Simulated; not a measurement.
# BaNbO3, r2SCAN with spin-orbit coupling: a self-consistent calculation at fixed positions

Program: an electronic-structure code (development build), plane waves with its own PAW datasets. The cell is strained, with displaced atoms. It was generated, and needn't be a real material.

## Input

Lengths are in Å, energies in eV and positions fractional. Keys for the starting density, mixing and convergence are left out.

```yaml
crystal:
  lattice:
    - [3.930038, -0.030039, 0.027463]
    - [-0.030039, 3.948791, 0.027966]
    - [0.027463, 0.027966, 3.941605]
  atoms:
    - { symbol: Ba, position: [0.501925, 0.494349, 0.501811] }
    - { symbol: Nb, position: [0.012481, 0.995888, 0.98472], spin: 1, spin_axis: [0.00697, 0.00709, 0.99995] }
    - { symbol: O, position: [0.004636, 0.992722, 0.492853] }
    - { symbol: O, position: [0.498747, 0.003256, 0.002003] }
    - { symbol: O, position: [0.985387, 0.497069, 0.007368] }
kpoints:
  mp_grid: { grid: [5, 5, 5], shift: [0.5, 0.5, 0.5] }
magnetization:
  noncollinear: true
  spin_orbit: true
scf:
  occupations: { method: fermi_dirac }
hamiltonian:
  pseudopotentials: { kind: paw_fr }
  xc: r2scan
basis:
  ecutwfc: 500
```

## Result

- Free energy: -12222.0846 eV per cell, -2444.4169 eV per atom (its zero depends on the PAW datasets)
- Energy extrapolated to zero smearing: -12222.0760 eV per cell
- Valence electrons: 41
- k-points at the start of the run: 125
- Spin: spinor wavefunctions, with every site's spin moment under 0.01 μB

Electrons near each atom are the smooth valence density's integral over a sphere (radii in Å: Ba 1.40, Nb 1.40, O 0.95). The spheres may overlap, only waves up to 11 Å⁻¹ are summed, and the values aren't ionic charges.

| Atom | Electrons |
|---|---|
| Ba 1 | 7.50 |
| Nb 2 | 12.43 |
| O 3 | 5.87 |
| O 4 | 5.88 |
| O 5 | 5.86 |

Long-wave Fourier components of the smooth valence density, as the integral over the cell of the density times exp(-iG·r), in electrons:

| h k l | d, Å | Re | Im |
|---|---|---|---|
| 0 1 0 | 3.948 | 8.53 | 0.07 |
| 0 0 1 | 3.941 | 8.50 | 0.35 |
| 1 0 0 | 3.929 | 8.49 | -0.33 |
| 0 1 1 | 2.809 | 4.89 | 0.42 |
| 1 -1 0 | 2.807 | 4.88 | -1.57 |
| 1 0 1 | 2.803 | 4.89 | 0.19 |
| 0 1 -1 | 2.769 | 4.75 | -0.61 |
| 1 1 0 | 2.764 | 4.76 | -0.61 |
| 1 0 -1 | 2.763 | 4.62 | -0.25 |
| 1 -1 -1 | 2.286 | -7.91 | -1.04 |
| 1 -1 1 | 2.286 | -7.86 | 0.01 |
| 1 1 1 | 2.284 | -7.86 | -0.18 |
| 1 1 -1 | 2.242 | -7.67 | -1.19 |
| 0 2 0 | 1.974 | 13.5 | 0.51 |

This state isn't known to be the ground state.
